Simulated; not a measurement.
# CsC3Pd, LDA: a self-consistent calculation at fixed positions

Program: an electronic-structure code (development build), plane waves with its own PAW datasets. The cell is a known structure type with other elements put in, at an estimated volume. It was generated, and needn't be a real material.

## Input

Lengths are in Å, energies in eV and positions fractional. Keys for the starting density, mixing and convergence are left out.

```yaml
crystal:
  lattice:
    - [3.98140874, 0.0, 0.0]
    - [0.0, 3.98140874, 0.0]
    - [0.0, 0.0, 3.98140874]
  atoms:
    - { symbol: Cs, position: [0.5, 0.5, 0.5] }
    - { symbol: C, position: [0.5, 0.0, 0.0] }
    - { symbol: C, position: [0.0, 0.5, 0.0] }
    - { symbol: C, position: [0.0, 0.0, 0.5] }
    - { symbol: Pd, position: [0.0, 0.0, 0.0] }
kpoints:
  mp_grid: { grid: [5, 5, 5], shift: [0.5, 0.5, 0.5] }
magnetization:
  spin_polarized: false
scf:
  occupations: { method: cold, width: 0.0229 }
  lower_state_search: "off"
hamiltonian:
  pseudopotentials: { kind: paw }
  xc: lda
basis:
  ecutwfc: 420
```

## Result

- Free energy: -13064.7889 eV per cell, -2612.9578 eV per atom (its zero depends on the PAW datasets)
- Energy extrapolated to zero smearing: -13064.7889 eV per cell
- Valence electrons: 39
- k-points at the start of the run: 10
- Spin: not polarised

Electrons near each atom are the smooth valence density's integral over a sphere (radii in Å: Cs 1.40, C 1.06, Pd 1.40). The spheres may overlap, only waves up to 11 Å⁻¹ are summed, and the values aren't ionic charges.

| Atom | Electrons |
|---|---|
| Cs 1 | 6.83 |
| C 2 | 3.57 |
| C 3 | 3.57 |
| C 4 | 3.57 |
| Pd 5 | 18.43 |

Long-wave Fourier components of the smooth valence density, as its integral over the cell times exp(-iG·r), in electrons:

| h k l | d, Å | Re | Im |
|---|---|---|---|
| 0 0 1 | 3.981 | 11.9 | 0.00 |
| 0 1 0 | 3.981 | 11.9 | 0.00 |
| 1 0 0 | 3.981 | 11.9 | 0.00 |
| 0 1 1 | 2.815 | 11.3 | 0.00 |
| 0 1 -1 | 2.815 | 11.3 | 0.00 |
| 1 0 1 | 2.815 | 11.3 | 0.00 |
| 1 0 -1 | 2.815 | 11.3 | 0.00 |
| 1 1 0 | 2.815 | 11.3 | 0.00 |
| 1 -1 0 | 2.815 | 11.3 | 0.00 |
| 1 1 1 | 2.299 | 2.94 | 0.00 |
| 1 1 -1 | 2.299 | 2.94 | 0.00 |
| 1 -1 1 | 2.299 | 2.94 | 0.00 |
| 1 -1 -1 | 2.299 | 2.94 | 0.00 |
| 0 0 2 | 1.991 | 11.1 | 0.00 |

This state isn't known to be the ground state.
